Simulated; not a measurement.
# Rh3B2Ce, PBE0: a self-consistent calculation at fixed positions

Program: an electronic-structure code (development build), plane waves with its own PAW datasets. The cell matches entry 1510971 of the Crystallography Open Database, at 1.038 times its volume per atom.

## Input

Lengths are in Å, energies in eV and positions fractional. Keys for the starting density, mixing and convergence are left out.

```yaml
crystal:
  lattice:
    - [2.768507, 4.795192, 0.0]
    - [-2.768507, 4.795192, 0.0]
    - [0.0, 0.0, 3.128428]
  atoms:
    - { symbol: Rh, position: [0.5, 0.5, 0.5] }
    - { symbol: Rh, position: [0.5, 0.0, 0.5] }
    - { symbol: Rh, position: [0.0, 0.5, 0.5] }
    - { symbol: B, position: [0.3333, 0.3334, 0.0] }
    - { symbol: B, position: [0.6666, 0.6667, 0.0] }
    - { symbol: Ce, position: [0.0, 0.0, 0.0] }
kpoints:
  mp_grid: { grid: [2, 2, 4], shift: [0, 0, 0] }
magnetization:
  spin_polarized: false
scf:
  occupations: { method: fermi_dirac }
hamiltonian:
  pseudopotentials: { kind: paw }
  xc: pbe0
basis:
  ecutwfc: 420
```

## Result

The hybrid ran on the mesh above. Its free energy and density were then corrected to a 4×4×6 mesh, by adding the change that a PBE run showed between the two meshes.

- Free energy: -26106.5396 eV per cell, -4351.0899 eV per atom (its zero depends on the PAW datasets)
- Valence electrons: 69
- k-points at the start of the run: 9
- Spin: not polarised

Electrons near each atom are the smooth valence density's integral over a sphere (radii in Å: Rh 1.40, B 1.15, Ce 1.40). The spheres may overlap, only waves up to 11 Å⁻¹ are summed, and the values aren't ionic charges.

| Atom | Electrons |
|---|---|
| Rh 1 | 16.57 |
| Rh 2 | 16.57 |
| Rh 3 | 16.57 |
| B 4 | 2.87 |
| B 5 | 2.87 |
| Ce 6 | 9.28 |

Long-wave Fourier components of the smooth valence density, as its integral over the cell times exp(-iG·r), in electrons:

| h k l | d, Å | Re | Im |
|---|---|---|---|
| 0 1 0 | 4.795 | -8.29 | 0.00 |
| 1 0 0 | 4.795 | -8.29 | 0.00 |
| 1 1 0 | 4.795 | -8.33 | 0.00 |
| 0 0 1 | 3.128 | -25.7 | 0.00 |
| 1 -1 0 | 2.768 | -3.98 | 0.00 |
| 1 2 0 | 2.768 | -4.07 | 0.00 |
| 2 1 0 | 2.768 | -4.07 | 0.00 |
| 0 1 1 | 2.620 | 11.7 | 0.00 |
| 0 1 -1 | 2.620 | 11.7 | 0.00 |
| 1 0 1 | 2.620 | 11.7 | 0.00 |
| 1 0 -1 | 2.620 | 11.7 | 0.00 |
| 1 1 1 | 2.620 | 11.7 | 0.00 |
| 1 1 -1 | 2.620 | 11.7 | 0.00 |
| 0 2 0 | 2.398 | 27.4 | 0.00 |

This state isn't known to be the ground state.
